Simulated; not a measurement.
# Cu4Lu4Mg2, PBE: a self-consistent calculation at fixed positions

Program: an electronic-structure code (development build), plane waves with its own PAW datasets. The cell is a known structure type with other elements put in, at an estimated volume. It was generated, and needn't be a real material.

## Input

Lengths are in Å, energies in eV and positions fractional. Keys for the starting density, mixing and convergence are left out.

```yaml
crystal:
  lattice:
    - [7.462036, 0.0, 0.0]
    - [0.0, 7.462036, 0.0]
    - [0.0, 0.0, 3.733514]
  atoms:
    - { symbol: Cu, position: [0.3805, 0.8805, 0.0] }
    - { symbol: Cu, position: [0.1195, 0.3805, 0.0] }
    - { symbol: Cu, position: [0.6195, 0.1195, 0.0] }
    - { symbol: Cu, position: [0.8805, 0.6195, 0.0] }
    - { symbol: Lu, position: [0.17368, 0.67368, 0.5] }
    - { symbol: Lu, position: [0.32632, 0.17368, 0.5] }
    - { symbol: Lu, position: [0.82632, 0.32632, 0.5] }
    - { symbol: Lu, position: [0.67368, 0.82632, 0.5] }
    - { symbol: Mg, position: [0.0, 0.0, 0.0] }
    - { symbol: Mg, position: [0.5, 0.5, 0.0] }
kpoints:
  mp_grid: { grid: [3, 3, 5], shift: [0.5, 0.5, 0.5] }
magnetization:
  spin_polarized: false
scf:
  occupations: { method: gaussian, width: 0.0492 }
  lower_state_search: "off"
hamiltonian:
  pseudopotentials: { kind: paw }
  xc: pbe
basis:
  ecutwfc: 420
```

## Result

- Free energy: -89280.4749 eV per cell, -8928.0475 eV per atom (its zero depends on the PAW datasets)
- Energy extrapolated to zero smearing: -89280.4674 eV per cell
- Valence electrons: 196
- k-points at the start of the run: 9
- Spin: not polarised

Electrons near each atom are the smooth valence density's integral over a sphere (radii in Å: Cu 1.40, Lu 1.40, Mg 1.40). The spheres may overlap, only waves up to 11 Å⁻¹ are summed, and the values aren't ionic charges.

| Atom | Electrons |
|---|---|
| Cu 1 | 18.58 |
| Cu 2 | 18.58 |
| Cu 3 | 18.58 |
| Cu 4 | 18.58 |
| Lu 5 | 22.80 |
| Lu 6 | 22.80 |
| Lu 7 | 22.80 |
| Lu 8 | 22.80 |
| Mg 9 | 8.97 |
| Mg 10 | 8.97 |

Long-wave Fourier components of the smooth valence density, as its integral over the cell times exp(-iG·r), in electrons:

| h k l | d, Å | Re | Im |
|---|---|---|---|
| 1 1 0 | 5.277 | -38.0 | 0.00 |
| 1 -1 0 | 5.277 | -38.0 | 0.00 |
| 0 0 1 | 3.733 | 2.44 | 0.00 |
| 0 2 0 | 3.731 | -24.0 | 0.00 |
| 2 0 0 | 3.731 | -24.0 | 0.00 |
| 1 2 0 | 3.337 | -11.2 | 0.00 |
| 1 -2 0 | 3.337 | 11.2 | 0.00 |
| 2 1 0 | 3.337 | 11.2 | 0.00 |
| 2 -1 0 | 3.337 | -11.2 | 0.00 |
| 1 1 1 | 3.048 | -2.23 | 0.00 |
| 1 1 -1 | 3.048 | -2.23 | 0.00 |
| 1 -1 1 | 3.048 | -2.23 | 0.00 |
| 1 -1 -1 | 3.048 | -2.23 | 0.00 |
| 0 2 1 | 2.639 | 53.4 | 0.00 |

This state isn't known to be the ground state.
